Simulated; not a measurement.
# NbSn2, a composed functional: a self-consistent calculation at fixed positions

Program: an electronic-structure code (development build), plane waves with its own PAW datasets. The cell is a known structure type with other elements put in, then strained and with its atoms displaced. It was generated, and needn't be a real material.

## Input

Lengths are in Å, energies in eV and positions fractional. Keys for the starting density, mixing and convergence are left out.

```yaml
crystal:
  lattice:
    - [1.75765, 2.973107, 0.008869]
    - [1.71926, -2.950646, 0.00273]
    - [1.156856, -0.016122, -23.346075]
  atoms:
    - { symbol: Nb, position: [0.977747, 0.063919, 0.998792] }
    - { symbol: Sn, position: [0.1967, 0.721023, 0.926277] }
    - { symbol: Sn, position: [0.24465, 0.709587, 0.071481] }
kpoints:
  mp_grid: { grid: [4, 4, 1], shift: [0, 0, 0] }
magnetization:
  spin_polarized: false
scf:
  occupations: { method: fermi_dirac, width: 0.0879 }
hamiltonian:
  pseudopotentials: { kind: paw }
  xc: { exchange: pbe, correlation: pbe, exx: { coeff: 0.441 } }
basis:
  ecutwfc: 420
```

## Result

The hybrid ran on the mesh above. Its free energy and density were then corrected to a 6×6×1 mesh, by adding the change that a PBE run showed between the two meshes.

- Free energy: -16612.1002 eV per cell, -5537.3667 eV per atom (its zero depends on the PAW datasets)
- Valence electrons: 41
- k-points at the start of the run: 10
- Spin: not polarised

Electrons near each atom are the smooth valence density's integral over a sphere (radii in Å: Nb 1.40, Sn 1.40). The spheres may overlap, only waves up to 11 Å⁻¹ are summed, and the values aren't ionic charges.

| Atom | Electrons |
|---|---|
| Nb 1 | 11.83 |
| Sn 2 | 12.52 |
| Sn 3 | 12.47 |

Long-wave Fourier components of the smooth valence density, as its integral over the cell times exp(-iG·r), in electrons:

| h k l | d, Å | Re | Im |
|---|---|---|---|
| 0 0 1 | 23.350 | 37.7 | 0.27 |
| 0 0 2 | 11.675 | 28.8 | 0.42 |
| 0 0 3 | 7.783 | 16.8 | 0.37 |
| 0 0 4 | 5.837 | 4.90 | 0.15 |
| 0 0 5 | 4.670 | -4.37 | -0.13 |
| 0 0 6 | 3.892 | -9.49 | -0.37 |
| 0 0 7 | 3.336 | -10.3 | -0.47 |
| 1 0 0 | 3.013 | 9.84 | -14.9 |
| 1 0 1 | 3.003 | 9.40 | -12.1 |
| 0 1 0 | 2.979 | 2.80 | 13.0 |
| 1 0 -1 | 2.974 | 9.48 | -14.3 |
| 0 1 1 | 2.970 | 3.01 | 11.7 |
| 1 -1 0 | 2.962 | -9.94 | 3.97 |
| 1 0 2 | 2.946 | 8.20 | -6.64 |

This state isn't known to be the ground state.
